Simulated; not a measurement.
# PdMn3N, PBE: a self-consistent calculation at fixed positions

Program: an electronic-structure code (development build), plane waves with its own PAW datasets. The cell is strained, with displaced atoms. It was generated, and needn't be a real material.

## Input

Lengths are in Å, energies in eV and positions fractional. Keys for the starting density, mixing and convergence are left out.

```yaml
crystal:
  lattice:
    - [4.052516, -0.003853, -0.00283]
    - [-0.003853, 3.992623, 0.131578]
    - [-0.00283, 0.131578, 4.036019]
  atoms:
    - { symbol: Pd, position: [0.05212, 0.974225, 0.995653] }
    - { symbol: Mn, position: [0.068833, 0.553775, 0.567511] }
    - { symbol: Mn, position: [0.432303, 0.005269, 0.473211] }
    - { symbol: Mn, position: [0.484876, 0.47879, 0.965497] }
    - { symbol: "N", position: [0.502223, 0.518864, 0.527002] }
kpoints:
  mp_grid: { grid: [5, 5, 5], shift: [0.0, 0.0, 0.5] }
magnetization:
  spin_polarized: false
scf:
  occupations: { method: fermi_dirac }
  lower_state_search: "off"
hamiltonian:
  pseudopotentials: { kind: paw }
  xc: pbe
basis:
  ecutwfc: 420
```

## Result

- Free energy: -19051.6045 eV per cell, -3810.3209 eV per atom (its zero depends on the PAW datasets)
- Energy extrapolated to zero smearing: -19051.4693 eV per cell
- Valence electrons: 68
- k-points at the start of the run: 63
- Spin: not polarised

Electrons near each atom are the smooth valence density's integral over a sphere (radii in Å: Pd 1.40, Mn 1.40, N 1.02). The spheres may overlap, only waves up to 11 Å⁻¹ are summed, and the values aren't ionic charges.

| Atom | Electrons |
|---|---|
| Pd 1 | 17.36 |
| Mn 2 | 15.16 |
| Mn 3 | 14.84 |
| Mn 4 | 15.01 |
| N 5 | 5.15 |

Long-wave Fourier components of the smooth valence density, as its integral over the cell times exp(-iG·r), in electrons:

| h k l | d, Å | Re | Im |
|---|---|---|---|
| 1 0 0 | 4.053 | -2.71 | -15.7 |
| 0 0 1 | 4.029 | -0.96 | 6.63 |
| 0 1 0 | 3.986 | -1.35 | 4.70 |
| 0 1 1 | 2.932 | 1.92 | -10.8 |
| 1 0 -1 | 2.859 | 3.25 | 0.57 |
| 1 0 1 | 2.856 | 6.01 | 6.27 |
| 1 -1 0 | 2.845 | 3.97 | -8.74 |
| 1 1 0 | 2.839 | 7.45 | 3.20 |
| 0 1 -1 | 2.745 | 4.12 | 5.27 |
| 1 -1 -1 | 2.378 | 30.7 | -2.22 |
| 1 1 1 | 2.373 | 25.0 | -0.15 |
| 1 -1 1 | 2.273 | 27.7 | -1.48 |
| 1 1 -1 | 2.272 | 30.6 | -2.71 |
| 2 0 0 | 2.026 | 25.3 | -3.35 |

This state isn't known to be the ground state.
